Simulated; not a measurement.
# Ce2H4Zn2AgAu, r2SCAN: a self-consistent calculation at fixed positions

Program: an electronic-structure code (development build), plane waves with its own PAW datasets. The cell is a stack of two films. It was generated, and needn't be a real material.

## Input

Lengths are in Å, energies in eV and positions fractional. Keys for the starting density, mixing and convergence are left out.

```yaml
crystal:
  lattice:
    - [4.352005, -0.152734, -0.088599]
    - [-2.308274, 3.745266, 0.106395]
    - [-0.222471, 0.180042, 10.845014]
  atoms:
    - { symbol: Ce, position: [0.657922, 0.859595, 0.130974] }
    - { symbol: Ce, position: [0.404494, 0.23839, 0.384111] }
    - { symbol: H, position: [0.374269, 0.265645, 0.217695] }
    - { symbol: H, position: [0.052983, 0.63307, 0.47712] }
    - { symbol: H, position: [0.031604, 0.615933, 0.048914] }
    - { symbol: H, position: [0.703358, 0.904329, 0.324265] }
    - { symbol: Zn, position: [0.526072, 0.022716, 0.603936] }
    - { symbol: Zn, position: [0.808145, 0.653554, 0.838666] }
    - { symbol: Ag, position: [0.439866, 0.930703, 0.939577] }
    - { symbol: Au, position: [0.129898, 0.343662, 0.718738] }
kpoints:
  mp_grid: { grid: [5, 5, 2], shift: [0.5, 0.5, 0.5] }
magnetization:
  spin_polarized: false
scf:
  occupations: { method: fermi_dirac }
  lower_state_search: standard
hamiltonian:
  pseudopotentials: { kind: paw }
  xc: r2scan
basis:
  ecutwfc: 500
```

## Result

- Free energy: -40659.9704 eV per cell, -4065.9970 eV per atom (its zero depends on the PAW datasets)
- Energy extrapolated to zero smearing: -40659.7363 eV per cell
- Valence electrons: 90
- k-points at the start of the run: 25
- Spin: not polarised

Electrons near each atom are the smooth valence density's integral over a sphere (radii in Å: Ce 1.40, H 0.66, Zn 1.40, Ag 1.40, Au 1.40). The spheres may overlap, only waves up to 11 Å⁻¹ are summed, and the values aren't ionic charges.

| Atom | Electrons |
|---|---|
| Ce 1 | 9.48 |
| Ce 2 | 9.37 |
| H 3 | 0.76 |
| H 4 | 0.60 |
| H 5 | 0.63 |
| H 6 | 0.68 |
| Zn 7 | 11.20 |
| Zn 8 | 11.14 |
| Ag 9 | 18.35 |
| Au 10 | 17.82 |

Long-wave Fourier components of the smooth valence density, as its integral over the cell times exp(-iG·r), in electrons:

| h k l | d, Å | Re | Im |
|---|---|---|---|
| 0 0 1 | 10.834 | 9.35 | 24.0 |
| 0 0 2 | 5.417 | -4.39 | 4.51 |
| 1 -1 0 | 3.854 | -11.0 | 6.89 |
| 1 -1 -1 | 3.692 | 1.65 | 8.73 |
| 0 1 0 | 3.661 | 12.9 | 0.45 |
| 1 0 0 | 3.624 | -17.1 | -3.52 |
| 0 0 3 | 3.611 | 6.64 | 2.61 |
| 1 -1 1 | 3.574 | -10.6 | -5.85 |
| 0 1 1 | 3.502 | 7.52 | 14.8 |
| 1 0 -1 | 3.455 | -8.13 | -1.49 |
| 0 1 -1 | 3.436 | 2.51 | 23.5 |
| 1 0 1 | 3.420 | 0.91 | 12.6 |
| 1 -1 -2 | 3.219 | -37.4 | -12.9 |
| 0 1 2 | 3.078 | 10.5 | 6.37 |

This state isn't known to be the ground state.
